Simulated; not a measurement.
# BrSmBi2O4, PBE: a self-consistent calculation at fixed positions

Program: an electronic-structure code (development build), plane waves with its own PAW datasets. The cell is strained, with displaced atoms. It was generated, and needn't be a real material.

## Input

Lengths are in Å, energies in eV and positions fractional. Keys for the starting density, mixing and convergence are left out.

```yaml
crystal:
  lattice:
    - [4.069071, 0.033725, 0.017919]
    - [0.033725, 4.040152, -0.01183]
    - [0.042152, -0.027828, 9.464481]
  atoms:
    - { symbol: Br, position: [0.995515, 0.988626, 0.493635] }
    - { symbol: Sm, position: [0.027683, 0.978331, 0.986225] }
    - { symbol: Bi, position: [0.50965, 0.48172, 0.725803] }
    - { symbol: Bi, position: [0.514583, 0.543052, 0.260021] }
    - { symbol: O, position: [0.521933, 0.000388, 0.83835] }
    - { symbol: O, position: [0.010339, 0.48552, 0.847327] }
    - { symbol: O, position: [0.465135, 0.975989, 0.184139] }
    - { symbol: O, position: [0.030525, 0.472612, 0.152098] }
kpoints:
  mp_grid: { grid: [5, 5, 2], shift: [0.5, 0.5, 0.5] }
magnetization:
  spin_polarized: false
scf:
  occupations: { method: fermi_dirac }
  lower_state_search: "off"
hamiltonian:
  pseudopotentials: { kind: paw }
  xc: pbe
basis:
  ecutwfc: 420
```

## Result

- Free energy: -38089.9379 eV per cell, -4761.2422 eV per atom (its zero depends on the PAW datasets)
- Energy extrapolated to zero smearing: -38089.5678 eV per cell
- Valence electrons: 77
- k-points at the start of the run: 25
- Spin: not polarised

Electrons near each atom are the smooth valence density's integral over a sphere (radii in Å: Br 1.40, Sm 1.40, Bi 1.40, O 0.95). The spheres may overlap, only waves up to 11 Å⁻¹ are summed, and the values aren't ionic charges.

| Atom | Electrons |
|---|---|
| Br 1 | 6.03 |
| Sm 2 | 13.59 |
| Bi 3 | 12.59 |
| Bi 4 | 12.95 |
| O 5 | 5.64 |
| O 6 | 5.63 |
| O 7 | 5.74 |
| O 8 | 5.61 |

Long-wave Fourier components of the smooth valence density, as its integral over the cell times exp(-iG·r), in electrons:

| h k l | d, Å | Re | Im |
|---|---|---|---|
| 0 0 1 | 9.464 | 17.5 | 0.44 |
| 0 0 2 | 4.732 | -14.6 | 1.40 |
| 1 0 0 | 4.069 | -4.71 | -2.00 |
| 0 1 0 | 4.040 | -4.33 | 2.69 |
| 1 0 1 | 3.750 | 7.84 | -1.72 |
| 1 0 -1 | 3.726 | 11.1 | -4.08 |
| 0 1 -1 | 3.723 | 3.45 | 0.43 |
| 0 1 1 | 3.707 | 11.0 | 0.92 |
| 0 0 3 | 3.155 | -7.20 | 4.60 |
| 1 0 2 | 3.099 | 27.9 | 0.53 |
| 0 1 -2 | 3.082 | 25.5 | -3.72 |
| 1 0 -2 | 3.071 | 30.7 | -4.23 |
| 0 1 2 | 3.063 | 24.2 | 3.97 |
| 1 1 0 | 2.891 | 8.19 | -3.32 |

This state isn't known to be the ground state.
